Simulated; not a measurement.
# CaF6Ti, PBE: a self-consistent calculation at fixed positions

Program: an electronic-structure code (development build), plane waves with its own PAW datasets. The cell is disordered. It was generated, and needn't be a real material.

## Input

Lengths are in Å, energies in eV and positions fractional. Keys for the starting density, mixing and convergence are left out.

```yaml
crystal:
  lattice:
    - [5.112802, 0.303623, 0.636882]
    - [-1.35187, 6.240021, 1.175744]
    - [0.10934, 0.195332, 4.845511]
  atoms:
    - { symbol: Ca, position: [0.9151, 0.40762, 0.289469] }
    - { symbol: F, position: [0.998026, 0.966764, 0.231856] }
    - { symbol: F, position: [0.316935, 0.989672, 0.911372] }
    - { symbol: F, position: [0.360202, 0.281187, 0.621346] }
    - { symbol: F, position: [0.674036, 0.18036, 0.892607] }
    - { symbol: F, position: [0.897648, 0.972266, 0.659339] }
    - { symbol: F, position: [0.479604, 0.562764, 0.007397] }
    - { symbol: Ti, position: [0.450482, 0.795698, 0.4466] }
kpoints:
  mp_grid: { grid: [4, 3, 4], shift: [0.5, 0.0, 0.5] }
magnetization:
  spin_polarized: false
scf:
  occupations: { method: fermi_dirac }
  lower_state_search: "off"
hamiltonian:
  pseudopotentials: { kind: paw }
  xc: pbe
basis:
  ecutwfc: 420
```

## Result

- Free energy: -9158.8475 eV per cell, -1144.8559 eV per atom (its zero depends on the PAW datasets)
- Energy extrapolated to zero smearing: -9158.6334 eV per cell
- Valence electrons: 64
- k-points at the start of the run: 24
- Spin: not polarised

Electrons near each atom are the smooth valence density's integral over a sphere (radii in Å: Ca 1.40, F 0.96, Ti 1.40). The spheres may overlap, only waves up to 11 Å⁻¹ are summed, and the values aren't ionic charges.

| Atom | Electrons |
|---|---|
| Ca 1 | 8.07 |
| F 2 | 6.50 |
| F 3 | 6.46 |
| F 4 | 6.52 |
| F 5 | 6.51 |
| F 6 | 6.49 |
| F 7 | 6.57 |
| Ti 8 | 9.97 |

Long-wave Fourier components of the smooth valence density, as its integral over the cell times exp(-iG·r), in electrons:

| h k l | d, Å | Re | Im |
|---|---|---|---|
| 0 1 0 | 6.254 | 11.3 | -2.06 |
| 1 0 0 | 5.035 | -7.21 | -1.08 |
| 0 0 1 | 4.659 | -0.74 | 0.68 |
| 1 -1 0 | 4.282 | 2.00 | 3.64 |
| 0 1 1 | 4.253 | 6.04 | 3.76 |
| 1 0 1 | 3.777 | -1.37 | -8.27 |
| 1 1 0 | 3.640 | 11.1 | -5.76 |
| 0 1 -1 | 3.371 | -7.68 | -11.3 |
| 1 1 1 | 3.338 | -4.81 | -0.73 |
| 1 -1 -1 | 3.167 | -5.81 | -11.0 |
| 1 0 -1 | 3.147 | -5.08 | 10.9 |
| 1 -1 1 | 3.138 | 1.66 | -2.89 |
| 0 2 0 | 3.127 | 6.97 | 8.25 |
| 0 2 1 | 2.941 | 19.3 | -17.4 |

This state isn't known to be the ground state.
